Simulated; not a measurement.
# Rh4Ta2, PBE +U with spin-orbit coupling: a self-consistent calculation at fixed positions

Program: an electronic-structure code (development build), plane waves with its own PAW datasets. The cell is a known structure type with other elements put in, at an estimated volume. It was generated, and needn't be a real material.

## Input

Lengths are in Å, energies in eV and positions fractional. Keys for the starting density, mixing and convergence are left out.

```yaml
crystal:
  lattice:
    - [0.0, 3.411072, 3.411072]
    - [3.411072, 0.0, 3.411072]
    - [3.411072, 3.411072, 0.0]
  atoms:
    - { symbol: Rh, position: [0.625, 0.625, 0.625], spin: 1, spin_axis: [0.70711, 0.70711, 0.0] }
    - { symbol: Rh, position: [0.125, 0.625, 0.625], spin: 1, spin_axis: [0.70711, 0.70711, 0.0] }
    - { symbol: Rh, position: [0.625, 0.625, 0.125], spin: 1, spin_axis: [0.70711, 0.70711, 0.0] }
    - { symbol: Rh, position: [0.625, 0.125, 0.625], spin: 1, spin_axis: [0.70711, 0.70711, 0.0] }
    - { symbol: Ta, position: [0.0, 0.0, 0.0] }
    - { symbol: Ta, position: [0.25, 0.25, 0.25] }
kpoints:
  mp_grid: { grid: [5, 5, 5], shift: [0.0, 0.0, 0.0] }
magnetization:
  noncollinear: true
  spin_orbit: true
scf:
  occupations: { method: fermi_dirac }
hamiltonian:
  pseudopotentials: { kind: paw_fr }
  xc: pbe
  hubbard:
    projectors: all-electron-ortho-atomic
    sites: [{ species: Rh, l: d, u_eff: 1.51 }]
basis:
  ecutwfc: 420
```

## Result

- Free energy: -45522.9753 eV per cell, -7587.1626 eV per atom (its zero depends on the PAW datasets)
- Energy extrapolated to zero smearing: -45522.8581 eV per cell
- Valence electrons: 94
- k-points at the start of the run: 27
- Spin: spinor wavefunctions, with every site's spin moment under 0.01 μB

Electrons near each atom are the smooth valence density's integral over a sphere (radii in Å: Rh 1.40, Ta 1.40). The spheres may overlap, only waves up to 11 Å⁻¹ are summed, and the values aren't ionic charges.

| Atom | Electrons |
|---|---|
| Rh 1 | 17.25 |
| Rh 2 | 17.25 |
| Rh 3 | 17.25 |
| Rh 4 | 17.25 |
| Ta 5 | 11.36 |
| Ta 6 | 11.36 |

Eigenvalues of the Hubbard occupation matrices (spin and orbital together):

- Rh 1 4d: 0.78 0.78 0.78 0.78 0.82 0.82 0.86 0.86 0.88 0.88
- Rh 2 4d: 0.78 0.78 0.78 0.78 0.82 0.82 0.86 0.86 0.88 0.88
- Rh 3 4d: 0.78 0.78 0.78 0.78 0.82 0.82 0.86 0.86 0.88 0.88
- Rh 4 4d: 0.78 0.78 0.78 0.78 0.82 0.82 0.86 0.86 0.88 0.88

Long-wave Fourier components of the smooth valence density, as the integral over the cell of the density times exp(-iG·r), in electrons:

| h k l | d, Å | Re | Im |
|---|---|---|---|
| 0 1 0 | 3.939 | -9.66 | 9.66 |
| 1 0 0 | 3.939 | -9.66 | 9.66 |
| 0 0 1 | 3.939 | -9.66 | 9.66 |
| 1 1 1 | 3.939 | -9.66 | -9.66 |
| 0 1 -1 | 2.412 | 9.58 | 0.00 |
| 1 0 -1 | 2.412 | 9.58 | 0.00 |
| 1 -1 0 | 2.412 | 9.58 | 0.00 |
| 1 1 2 | 2.412 | 9.58 | 0.00 |
| 1 2 1 | 2.412 | 9.58 | 0.00 |
| 2 1 1 | 2.412 | 9.58 | 0.00 |
| 1 -1 1 | 2.057 | 13.5 | -13.5 |
| 1 -1 -1 | 2.057 | 13.5 | 13.5 |
| 0 1 2 | 2.057 | 13.5 | 13.5 |
| 0 2 1 | 2.057 | 13.5 | 13.5 |

This state isn't known to be the ground state.
